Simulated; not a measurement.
# Ga2PdAl2, RPBE: a self-consistent calculation at fixed positions

Program: an electronic-structure code (development build), plane waves with its own PAW datasets. The cell is a known structure type with other elements put in, at an estimated volume. It was generated, and needn't be a real material.

## Input

Lengths are in Å, energies in eV and positions fractional. Keys for the starting density, mixing and convergence are left out.

```yaml
crystal:
  lattice:
    - [0.0, 4.038979, 0.0]
    - [4.038979, 0.0, 0.0]
    - [2.019489, 2.019489, -5.199784]
  atoms:
    - { symbol: Ga, position: [0.38767, 0.38767, 0.22466] }
    - { symbol: Ga, position: [0.61233, 0.61233, 0.77534] }
    - { symbol: Pd, position: [0.0, 0.0, 0.0] }
    - { symbol: Al, position: [0.75, 0.25, 0.5] }
    - { symbol: Al, position: [0.25, 0.75, 0.5] }
kpoints:
  mp_grid: { grid: [5, 5, 4], shift: [0.0, 0.0, 0.0] }
magnetization:
  spin_polarized: false
scf:
  occupations: { method: fermi_dirac }
  lower_state_search: "off"
hamiltonian:
  pseudopotentials: { kind: paw }
  xc: rpbe
basis:
  ecutwfc: 420
```

## Result

- Free energy: -15637.6683 eV per cell, -3127.5337 eV per atom (its zero depends on the PAW datasets)
- Energy extrapolated to zero smearing: -15637.6365 eV per cell
- Valence electrons: 50
- k-points at the start of the run: 33
- Spin: not polarised

Electrons near each atom are the smooth valence density's integral over a sphere (radii in Å: Ga 1.40, Pd 1.40, Al 1.40). The spheres may overlap, only waves up to 11 Å⁻¹ are summed, and the values aren't ionic charges.

| Atom | Electrons |
|---|---|
| Ga 1 | 12.38 |
| Ga 2 | 12.38 |
| Pd 3 | 16.99 |
| Al 4 | 2.32 |
| Al 5 | 2.32 |

Long-wave Fourier components of the smooth valence density, as its integral over the cell times exp(-iG·r), in electrons:

| h k l | d, Å | Re | Im |
|---|---|---|---|
| 0 0 1 | 5.200 | 15.5 | 0.00 |
| 0 1 0 | 3.765 | -1.89 | 0.00 |
| 0 1 1 | 3.765 | -1.89 | 0.00 |
| 1 0 0 | 3.765 | -1.89 | 0.00 |
| 1 0 1 | 3.765 | -1.89 | 0.00 |
| 1 1 1 | 2.856 | 28.2 | 0.00 |
| 1 -1 0 | 2.856 | 28.2 | 0.00 |
| 0 1 2 | 2.631 | 19.2 | 0.00 |
| 0 1 -1 | 2.631 | 19.2 | 0.00 |
| 1 0 2 | 2.631 | 19.2 | 0.00 |
| 1 0 -1 | 2.631 | 19.2 | 0.00 |
| 0 0 2 | 2.600 | -5.04 | 0.00 |
| 1 1 2 | 2.503 | 12.6 | 0.00 |
| 1 1 0 | 2.503 | 12.6 | 0.00 |

This state isn't known to be the ground state.
